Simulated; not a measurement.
# Zr4Cu2S8, PBE: a self-consistent calculation at fixed positions

Program: an electronic-structure code (development build), plane waves with its own PAW datasets. The cell matches entry 1539372 of the Crystallography Open Database, at 1.048 times its volume per atom.

## Input

Lengths are in Å, energies in eV and positions fractional. Keys for the starting density, mixing and convergence are left out.

```yaml
crystal:
  lattice:
    - [0.0, 5.269968, 5.269968]
    - [5.269968, 0.0, 5.269968]
    - [5.269968, 5.269968, 0.0]
  atoms:
    - { symbol: Zr, position: [0.625, 0.625, 0.625] }
    - { symbol: Zr, position: [0.125, 0.625, 0.625] }
    - { symbol: Zr, position: [0.625, 0.625, 0.125] }
    - { symbol: Zr, position: [0.625, 0.125, 0.625] }
    - { symbol: Cu, position: [0.0, 0.0, 0.0] }
    - { symbol: Cu, position: [0.25, 0.25, 0.25] }
    - { symbol: S, position: [0.375, 0.375, 0.375] }
    - { symbol: S, position: [0.375, 0.875, 0.875] }
    - { symbol: S, position: [0.375, 0.375, 0.875] }
    - { symbol: S, position: [0.875, 0.375, 0.875] }
    - { symbol: S, position: [0.875, 0.375, 0.375] }
    - { symbol: S, position: [0.875, 0.875, 0.875] }
    - { symbol: S, position: [0.375, 0.875, 0.375] }
    - { symbol: S, position: [0.875, 0.875, 0.375] }
kpoints:
  mp_grid: { grid: [3, 3, 3], shift: [0.0, 0.0, 0.0] }
magnetization:
  spin_polarized: false
scf:
  occupations: { method: fermi_dirac }
  lower_state_search: "off"
hamiltonian:
  pseudopotentials: { kind: paw }
  xc: pbe
basis:
  ecutwfc: 420
```

## Result

- Free energy: -37220.9556 eV per cell, -2658.6397 eV per atom (its zero depends on the PAW datasets)
- Energy extrapolated to zero smearing: -37220.8685 eV per cell
- Valence electrons: 134
- k-points at the start of the run: 4
- Spin: not polarised

Electrons near each atom are the smooth valence density's integral over a sphere (radii in Å: Zr 1.40, Cu 1.40, S 1.32). The spheres may overlap, only waves up to 11 Å⁻¹ are summed, and the values aren't ionic charges.

| Atom | Electrons |
|---|---|
| Zr 1 | 9.90 |
| Zr 2 | 9.90 |
| Zr 3 | 9.90 |
| Zr 4 | 9.90 |
| Cu 5 | 18.73 |
| Cu 6 | 18.73 |
| S 7 | 5.44 |
| S 8 | 5.44 |
| S 9 | 5.44 |
| S 10 | 5.44 |
| S 11 | 5.44 |
| S 12 | 5.44 |
| S 13 | 5.44 |
| S 14 | 5.44 |

Long-wave Fourier components of the smooth valence density, as its integral over the cell times exp(-iG·r), in electrons:

| h k l | d, Å | Re | Im |
|---|---|---|---|
| 0 1 0 | 6.085 | 3.89 | -3.89 |
| 1 0 0 | 6.085 | 3.89 | -3.89 |
| 1 1 1 | 6.085 | 3.89 | 3.89 |
| 0 0 1 | 6.085 | 3.89 | -3.89 |
| 0 1 -1 | 3.726 | 31.5 | 0.00 |
| 1 0 -1 | 3.726 | 31.5 | 0.00 |
| 1 1 2 | 3.726 | 31.5 | 0.00 |
| 1 2 1 | 3.726 | 31.5 | 0.00 |
| 1 -1 0 | 3.726 | 31.5 | 0.00 |
| 2 1 1 | 3.726 | 31.5 | 0.00 |
| 0 2 1 | 3.178 | 23.6 | 23.6 |
| 2 0 1 | 3.178 | 23.6 | 23.6 |
| 0 1 2 | 3.178 | 23.6 | 23.6 |
| 1 0 2 | 3.178 | 23.6 | 23.6 |

This state isn't known to be the ground state.
